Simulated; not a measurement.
# Ir2P4, HSE06: a self-consistent calculation at fixed positions

Program: an electronic-structure code (development build), plane waves with its own PAW datasets. The cell is a known structure type with other elements put in, at an estimated volume. It was generated, and needn't be a real material.

## Input

Lengths are in Å, energies in eV and positions fractional. Keys for the starting density, mixing and convergence are left out.

```yaml
crystal:
  lattice:
    - [5.130099, 0.0, 0.0]
    - [0.0, 5.92661, 0.0]
    - [0.0, 0.0, 2.93026]
  atoms:
    - { symbol: Ir, position: [0.0, 0.0, 0.0], spin: 1.0 }
    - { symbol: Ir, position: [0.5, 0.5, 0.5], spin: 1.0 }
    - { symbol: P, position: [0.1614, 0.3725, 0.0] }
    - { symbol: P, position: [0.8386, 0.6275, 0.0] }
    - { symbol: P, position: [0.6614, 0.1275, 0.5] }
    - { symbol: P, position: [0.3386, 0.8725, 0.5] }
kpoints:
  mp_grid: { grid: [4, 3, 6], shift: [0, 0, 0] }
magnetization:
  spin_polarized: true
scf:
  occupations: { method: cold, width: 0.2085 }
hamiltonian:
  pseudopotentials: { kind: paw }
  xc: hse06
basis:
  ecutwfc: 420
```

## Result

- Free energy: -26902.3403 eV per cell, -4483.7234 eV per atom (its zero depends on the PAW datasets)
- Energy extrapolated to zero smearing: -26902.3418 eV per cell
- Valence electrons: 54
- k-points at the start of the run: 24
- Spin: collinear
- Total spin moment of the cell: about 0.6 μB

Electrons near each atom are the smooth valence density's integral over a sphere (radii in Å: Ir 1.40, P 1.39). The spheres may overlap, only waves up to 11 Å⁻¹ are summed, and the values aren't ionic charges. The spin moments are the program's own, from other spheres that don't overlap.

| Atom | Electrons | Spin moment, μB |
|---|---|---|
| Ir 1 | 16.46 | 0.20 |
| Ir 2 | 16.46 | 0.20 |
| P 3 | 4.97 | 0.03 |
| P 4 | 4.97 | 0.03 |
| P 5 | 4.97 | 0.03 |
| P 6 | 4.97 | 0.03 |

Long-wave Fourier components of the smooth valence density, as the integral over the cell of the density times exp(-iG·r), in electrons:

| h k l | d, Å | Re | Im |
|---|---|---|---|
| 1 1 0 | 3.879 | 20.5 | 0.00 |
| 1 -1 0 | 3.879 | 20.5 | 0.00 |
| 0 2 0 | 2.963 | 19.4 | 0.00 |
| 0 1 1 | 2.627 | 13.8 | 0.00 |
| 0 1 -1 | 2.627 | 13.8 | 0.00 |
| 1 2 0 | 2.566 | 3.75 | 0.00 |
| 1 -2 0 | 2.566 | -3.75 | 0.00 |
| 2 0 0 | 2.565 | 14.7 | 0.00 |
| 1 0 1 | 2.544 | 18.9 | 0.00 |
| 1 0 -1 | 2.544 | 18.9 | 0.00 |
| 2 1 0 | 2.354 | -2.18 | 0.00 |
| 2 -1 0 | 2.354 | 2.18 | 0.00 |
| 1 1 1 | 2.338 | -1.93 | 0.00 |
| 1 1 -1 | 2.338 | -1.93 | 0.00 |

This state isn't known to be the ground state.
